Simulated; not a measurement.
# Zn6P4, r2SCAN: a self-consistent calculation at fixed positions

Program: an electronic-structure code (development build), plane waves with its own PAW datasets. The cell is strained, with displaced atoms. It was generated, and needn't be a real material.

## Input

Lengths are in Å, energies in eV and positions fractional. Keys for the starting density, mixing and convergence are left out.

```yaml
crystal:
  lattice:
    - [5.801714, 0.134387, -0.016685]
    - [0.134387, 5.720528, 0.047501]
    - [-0.016685, 0.047501, 5.71967]
  atoms:
    - { symbol: Zn, position: [0.995017, 0.506952, 0.498844] }
    - { symbol: Zn, position: [0.000192, 0.499171, 0.989448] }
    - { symbol: Zn, position: [0.50489, 0.998054, 0.507205] }
    - { symbol: Zn, position: [0.993287, 0.994396, 0.493849] }
    - { symbol: Zn, position: [0.497068, 0.992914, 0.000726] }
    - { symbol: Zn, position: [0.494888, 0.496589, 0.004173] }
    - { symbol: P, position: [0.253439, 0.253113, 0.245931] }
    - { symbol: P, position: [0.247129, 0.759345, 0.749544] }
    - { symbol: P, position: [0.749266, 0.747273, 0.248399] }
    - { symbol: P, position: [0.751772, 0.253434, 0.744638] }
kpoints:
  mp_grid: { grid: [3, 3, 3], shift: [0.5, 0.0, 0.0] }
magnetization:
  spin_polarized: false
scf:
  occupations: { method: fermi_dirac }
  lower_state_search: "off"
hamiltonian:
  pseudopotentials: { kind: paw }
  xc: r2scan
basis:
  ecutwfc: 500
```

## Result

- Free energy: -22991.2828 eV per cell, -2299.1283 eV per atom (its zero depends on the PAW datasets)
- Energy extrapolated to zero smearing: -22991.2579 eV per cell
- Valence electrons: 92
- k-points at the start of the run: 14
- Spin: not polarised

Electrons near each atom are the smooth valence density's integral over a sphere (radii in Å: Zn 1.40, P 1.39). The spheres may overlap, only waves up to 11 Å⁻¹ are summed, and the values aren't ionic charges.

| Atom | Electrons |
|---|---|
| Zn 1 | 11.26 |
| Zn 2 | 11.24 |
| Zn 3 | 11.24 |
| Zn 4 | 11.25 |
| Zn 5 | 11.25 |
| Zn 6 | 11.24 |
| P 7 | 4.62 |
| P 8 | 4.61 |
| P 9 | 4.65 |
| P 10 | 4.58 |

Long-wave Fourier components of the smooth valence density, as its integral over the cell times exp(-iG·r), in electrons:

| h k l | d, Å | Re | Im |
|---|---|---|---|
| 1 0 0 | 5.797 | 0.01 | 0.55 |
| 0 0 1 | 5.719 | -0.01 | 0.37 |
| 0 1 0 | 5.715 | 0.00 | 1.14 |
| 1 1 0 | 4.168 | -19.2 | 0.76 |
| 1 0 -1 | 4.084 | -19.1 | -1.88 |
| 0 1 1 | 4.077 | -19.0 | -0.75 |
| 1 0 1 | 4.058 | -19.0 | -1.42 |
| 0 1 -1 | 4.009 | -18.9 | -0.60 |
| 1 -1 0 | 3.978 | -18.8 | -0.11 |
| 1 1 1 | 3.381 | 0.13 | 6.60 |
| 1 1 -1 | 3.356 | -0.39 | -8.64 |
| 1 -1 -1 | 3.291 | 0.02 | 10.7 |
| 1 -1 1 | 3.241 | 0.27 | -9.23 |
| 2 0 0 | 2.898 | 42.9 | 1.58 |

This state isn't known to be the ground state.
